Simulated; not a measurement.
# S4Gd2K2, PBE: a self-consistent calculation at fixed positions

Program: an electronic-structure code (development build), plane waves with its own PAW datasets. The cell matches entry 2105801 of the Crystallography Open Database, at 1.011 times its volume per atom.

## Input

Lengths are in Å, energies in eV and positions fractional. Keys for the starting density, mixing and convergence are left out.

```yaml
crystal:
  lattice:
    - [2.04299426, 1.17952247, 7.32630836]
    - [-2.04299426, 1.17952247, 7.32630836]
    - [0.0, -4.71808988, 14.65261673]
  atoms:
    - { symbol: S, position: [0.23501, 0.23501, 0.117505] }
    - { symbol: S, position: [0.23501, 0.23501, 0.617505] }
    - { symbol: S, position: [0.76499, 0.76499, 0.382495] }
    - { symbol: S, position: [0.76499, 0.76499, 0.882495] }
    - { symbol: Gd, position: [0.5, 0.5, 0.25], spin: 7.0 }
    - { symbol: Gd, position: [0.5, 0.5, 0.75], spin: -7.0 }
    - { symbol: K, position: [0.0, 0.0, 0.0] }
    - { symbol: K, position: [0.0, 0.0, 0.5] }
kpoints:
  mp_grid: { grid: [5, 5, 3], shift: [0.0, 0.0, 0.5] }
magnetization:
  spin_polarized: true
scf:
  occupations: { method: fermi_dirac }
hamiltonian:
  pseudopotentials: { kind: paw }
  xc: pbe
basis:
  ecutwfc: 420
```

## Result

- Free energy: -25363.4503 eV per cell, -3170.4313 eV per atom (its zero depends on the PAW datasets)
- Energy extrapolated to zero smearing: -25363.4502 eV per cell
- Valence electrons: 78
- k-points at the start of the run: 24
- Spin: collinear
- Total spin moment of the cell: about 0.0 μB

Electrons near each atom are the smooth valence density's integral over a sphere (radii in Å: S 1.32, Gd 1.40, K 1.40). The spheres may overlap, only waves up to 11 Å⁻¹ are summed, and the values aren't ionic charges. The spin moments are the program's own, from other spheres that don't overlap.

| Atom | Electrons | Spin moment, μB |
|---|---|---|
| S 1 | 5.38 | 0.00 |
| S 2 | 5.38 | 0.00 |
| S 3 | 5.38 | 0.00 |
| S 4 | 5.38 | 0.00 |
| Gd 5 | 15.65 | 6.89 |
| Gd 6 | 15.65 | -6.89 |
| K 7 | 7.86 | 0.00 |
| K 8 | 7.86 | 0.00 |

Long-wave Fourier components of the smooth valence density, as its integral over the cell times exp(-iG·r), in electrons:

| h k l | d, Å | Re | Im |
|---|---|---|---|
| 1 1 2 | 7.326 | -22.1 | 0.00 |
| 2 2 4 | 3.663 | 23.7 | 0.00 |
| 0 1 0 | 3.494 | -10.5 | 0.00 |
| 1 0 0 | 3.494 | -10.5 | 0.00 |
| 0 0 2 | 3.494 | -10.5 | 0.00 |
| 0 1 2 | 3.368 | 21.2 | 0.00 |
| 1 0 2 | 3.368 | 21.2 | 0.00 |
| 1 1 0 | 3.368 | 21.2 | 0.00 |
| 1 2 2 | 2.975 | 40.6 | 0.00 |
| 2 1 2 | 2.975 | 40.6 | 0.00 |
| 1 1 4 | 2.975 | 40.6 | 0.00 |
| 1 2 4 | 2.756 | -5.81 | 0.00 |
| 2 1 4 | 2.756 | -5.81 | 0.00 |
| 2 2 2 | 2.756 | -5.81 | 0.00 |

This state isn't known to be the ground state.
